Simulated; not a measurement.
# CdHgO2Cu, r2SCAN +U: a self-consistent calculation at fixed positions

Program: an electronic-structure code (development build), plane waves with its own PAW datasets. The cell is a crystal's, with a point defect. It was generated, and needn't be a real material.

## Input

Lengths are in Å, energies in eV and positions fractional. Keys for the starting density, mixing and convergence are left out.

```yaml
crystal:
  lattice:
    - [3.080542, 1.816764, 0.002263]
    - [3.068774, -1.796538, -0.013559]
    - [0.145105, -0.026485, -6.12644]
  atoms:
    - { symbol: Cd, position: [0.990442, 0.998262, 0.005517] }
    - { symbol: Hg, position: [0.484536, 0.496111, 0.502023] }
    - { symbol: O, position: [0.321766, 0.333866, 0.202852] }
    - { symbol: O, position: [0.64375, 0.677005, 0.791467] }
    - { symbol: Cu, position: [0.682559, 0.901994, 0.308542] }
kpoints:
  mp_grid: { grid: [6, 6, 3], shift: [0.5, 0.5, 0.0] }
magnetization:
  spin_polarized: true
scf:
  occupations: { method: fermi_dirac }
hamiltonian:
  pseudopotentials: { kind: paw }
  xc: r2scan
  hubbard:
    projectors: all-electron-ortho-atomic
    sites: [{ species: Cu, l: d, u_eff: 6.73 }]
basis:
  ecutwfc: 500
```

## Result

- Free energy: -29856.8194 eV per cell, -5971.3639 eV per atom (its zero depends on the PAW datasets)
- Energy extrapolated to zero smearing: -29856.7938 eV per cell
- Valence electrons: 71
- k-points at the start of the run: 54
- Spin: collinear, with every site's spin moment under 0.01 μB

Electrons near each atom are the smooth valence density's integral over a sphere (radii in Å: Cd 1.40, Hg 1.40, O 0.95, Cu 1.40). The spheres may overlap, only waves up to 11 Å⁻¹ are summed, and the values aren't ionic charges.

| Atom | Electrons |
|---|---|
| Cd 1 | 18.69 |
| Hg 2 | 19.00 |
| O 3 | 5.90 |
| O 4 | 5.56 |
| Cu 5 | 20.61 |

Eigenvalues of the Hubbard occupation matrices (spin up; spin down):

- Cu 5 3d: 0.94 0.99 0.99 0.99 1.00; 0.94 0.99 0.99 0.99 1.00

Long-wave Fourier components of the smooth valence density, as its integral over the cell times exp(-iG·r), in electrons:

| h k l | d, Å | Re | Im |
|---|---|---|---|
| 0 0 1 | 6.126 | -2.97 | -16.7 |
| 1 0 0 | 3.124 | -9.97 | 12.7 |
| 0 1 0 | 3.106 | 8.74 | 8.59 |
| 1 1 0 | 3.074 | 9.02 | 9.63 |
| 0 0 2 | 3.063 | 7.67 | 8.43 |
| 0 1 1 | 2.793 | 19.6 | -13.7 |
| 1 0 1 | 2.789 | 30.4 | 1.01 |
| 1 0 -1 | 2.777 | 20.0 | -7.06 |
| 1 1 1 | 2.776 | 18.1 | 8.44 |
| 0 1 -1 | 2.748 | 18.5 | 8.44 |
| 1 1 -1 | 2.720 | -9.17 | -14.3 |
| 0 1 2 | 2.204 | -11.3 | 0.85 |
| 1 1 2 | 2.198 | 29.1 | -10.2 |
| 1 0 2 | 2.193 | -2.40 | -12.5 |

This state isn't known to be the ground state.
